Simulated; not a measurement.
# N4S4Yb2C4, r2SCAN: a self-consistent calculation at fixed positions

Program: an electronic-structure code (development build), plane waves with its own PAW datasets. The cell is a known structure type with other elements put in, at an estimated volume. It was generated, and needn't be a real material.

## Input

Lengths are in Å, energies in eV and positions fractional. Keys for the starting density, mixing and convergence are left out.

```yaml
crystal:
  lattice:
    - [4.790697, 3.222479, 0.0]
    - [4.790697, -3.222479, 0.0]
    - [0.179397, 0.0, -7.96643]
  atoms:
    - { symbol: "N", position: [0.7204, 0.1626, 0.4471] }
    - { symbol: "N", position: [0.8374, 0.2796, 0.0529] }
    - { symbol: "N", position: [0.2796, 0.8374, 0.5529] }
    - { symbol: "N", position: [0.1626, 0.7204, 0.9471] }
    - { symbol: S, position: [0.2433, 0.3501, 0.3261] }
    - { symbol: S, position: [0.6499, 0.7567, 0.1739] }
    - { symbol: S, position: [0.7567, 0.6499, 0.6739] }
    - { symbol: S, position: [0.3501, 0.2433, 0.8261] }
    - { symbol: Yb, position: [0.098, 0.902, 0.25] }
    - { symbol: Yb, position: [0.902, 0.098, 0.75] }
    - { symbol: C, position: [0.5198, 0.2412, 0.3972] }
    - { symbol: C, position: [0.7588, 0.4802, 0.1028] }
    - { symbol: C, position: [0.4802, 0.7588, 0.6028] }
    - { symbol: C, position: [0.2412, 0.5198, 0.8972] }
kpoints:
  mp_grid: { grid: [4, 4, 3], shift: [0.5, 0.5, 0.0] }
magnetization:
  spin_polarized: false
scf:
  occupations: { method: fermi_dirac }
  lower_state_search: standard
hamiltonian:
  pseudopotentials: { kind: paw }
  xc: r2scan
basis:
  ecutwfc: 500
```

## Result

- Free energy: -33787.2468 eV per cell, -2413.3748 eV per atom (its zero depends on the PAW datasets)
- Energy extrapolated to zero smearing: -33787.2358 eV per cell
- Valence electrons: 108
- k-points at the start of the run: 16
- Spin: not polarised

Electrons near each atom are the smooth valence density's integral over a sphere (radii in Å: N 1.02, S 1.32, Yb 1.40, C 1.06). The spheres may overlap, only waves up to 11 Å⁻¹ are summed, and the values aren't ionic charges.

| Atom | Electrons |
|---|---|
| N 1 | 5.42 |
| N 2 | 5.42 |
| N 3 | 5.42 |
| N 4 | 5.42 |
| S 5 | 5.78 |
| S 6 | 5.78 |
| S 7 | 5.78 |
| S 8 | 5.78 |
| Yb 9 | 21.96 |
| Yb 10 | 21.96 |
| C 11 | 5.01 |
| C 12 | 5.01 |
| C 13 | 5.01 |
| C 14 | 5.01 |

Long-wave Fourier components of the smooth valence density, as its integral over the cell times exp(-iG·r), in electrons:

| h k l | d, Å | Re | Im |
|---|---|---|---|
| 0 1 0 | 5.347 | 25.7 | 0.00 |
| 1 0 0 | 5.347 | 25.7 | 0.00 |
| 1 1 0 | 4.790 | 39.5 | 0.00 |
| 0 1 1 | 4.466 | 6.84 | 0.00 |
| 1 0 1 | 4.466 | -6.84 | 0.00 |
| 0 1 -1 | 4.414 | -23.1 | 0.00 |
| 1 0 -1 | 4.414 | 23.1 | 0.00 |
| 0 0 2 | 3.983 | -30.3 | 0.00 |
| 1 -1 0 | 3.223 | 5.65 | 0.00 |
| 0 1 2 | 3.214 | -13.4 | 0.00 |
| 1 0 2 | 3.214 | -13.4 | 0.00 |
| 0 1 -2 | 3.175 | -37.0 | 0.00 |
| 1 0 -2 | 3.175 | -37.0 | 0.00 |
| 1 1 2 | 3.097 | -39.5 | 0.00 |

This state isn't known to be the ground state.
